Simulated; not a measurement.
# Cu2O4H2, PBE with on-site exact exchange: a self-consistent calculation at fixed positions

Program: an electronic-structure code (development build), plane waves with its own PAW datasets. The cell is a known structure type with other elements put in, at an estimated volume. It was generated, and needn't be a real material.

## Input

Lengths are in Å, energies in eV and positions fractional. Keys for the starting density, mixing and convergence are left out.

```yaml
crystal:
  lattice:
    - [4.59807931, 0.0, 0.0]
    - [0.0, 4.12163149, 0.0]
    - [0.0, 0.0, 2.76328446]
  atoms:
    - { symbol: Cu, position: [0.0, 0.2749, 0.0], spin: 1.0 }
    - { symbol: Cu, position: [0.5, 0.7251, 0.5], spin: 1.0 }
    - { symbol: O, position: [0.344, 0.4987, 0.0], spin: 0.0 }
    - { symbol: O, position: [0.844, 0.5013, 0.5], spin: 0.0 }
    - { symbol: O, position: [0.647, 0.9992, 0.0], spin: 0.0 }
    - { symbol: O, position: [0.147, 0.0008, 0.5], spin: 0.0 }
    - { symbol: H, position: [0.5166, 0.1998, 0.0], spin: 0.0 }
    - { symbol: H, position: [0.0166, 0.8002, 0.5], spin: 0.0 }
kpoints:
  mp_grid: { grid: [4, 5, 6], shift: [0.0, 0.0, 0.0] }
magnetization:
  spin_polarized: true
scf:
  occupations: { method: fermi_dirac }
hamiltonian:
  pseudopotentials: { kind: paw }
  xc: pbe
  hubbard:
    projectors: all-electron-ortho-atomic
    sites: [{ species: Cu, l: d, exx: { coeff: 0.17 } }]
basis:
  ecutwfc: 420
```

## Result

- Free energy: -15528.9543 eV per cell, -1941.1193 eV per atom (its zero depends on the PAW datasets)
- Energy extrapolated to zero smearing: -15528.9410 eV per cell
- Valence electrons: 64
- k-points at the start of the run: 62 (the crystal's symmetry wasn't imposed)
- Spin: collinear
- Total spin moment of the cell: about 0.0 μB

Electrons near each atom are the smooth valence density's integral over a sphere (radii in Å: Cu 1.40, O 0.95, H 0.66). The spheres may overlap, only waves up to 11 Å⁻¹ are summed, and the values aren't ionic charges. The spin moments are the program's own, from other spheres that don't overlap.

| Atom | Electrons | Spin moment, μB |
|---|---|---|
| Cu 1 | 20.35 | -0.88 |
| Cu 2 | 20.35 | 0.88 |
| O 3 | 5.82 | 0.10 |
| O 4 | 5.82 | -0.10 |
| O 5 | 5.91 | 0.04 |
| O 6 | 5.91 | -0.04 |
| H 7 | 1.01 | 0.00 |
| H 8 | 1.01 | 0.00 |

Long-wave Fourier components of the smooth valence density, as its integral over the cell times exp(-iG·r), in electrons:

| h k l | d, Å | Re | Im |
|---|---|---|---|
| 0 1 0 | 4.122 | -4.59 | 0.00 |
| 1 1 0 | 3.069 | 0.04 | -27.5 |
| 1 -1 0 | 3.069 | -0.04 | 27.5 |
| 1 0 1 | 2.369 | 16.0 | -0.19 |
| 1 0 -1 | 2.369 | 16.0 | -0.19 |
| 2 0 0 | 2.299 | 21.0 | -0.43 |
| 0 1 1 | 2.295 | 0.00 | -25.4 |
| 0 1 -1 | 2.295 | 0.00 | -25.4 |
| 0 2 0 | 2.061 | -9.81 | 0.00 |
| 1 1 1 | 2.054 | -4.11 | 10.3 |
| 1 1 -1 | 2.054 | -4.11 | 10.3 |
| 1 -1 1 | 2.054 | -4.11 | 10.3 |
| 1 -1 -1 | 2.054 | -4.11 | 10.3 |
| 2 1 0 | 2.008 | -2.69 | -11.6 |

This state isn't known to be the ground state.
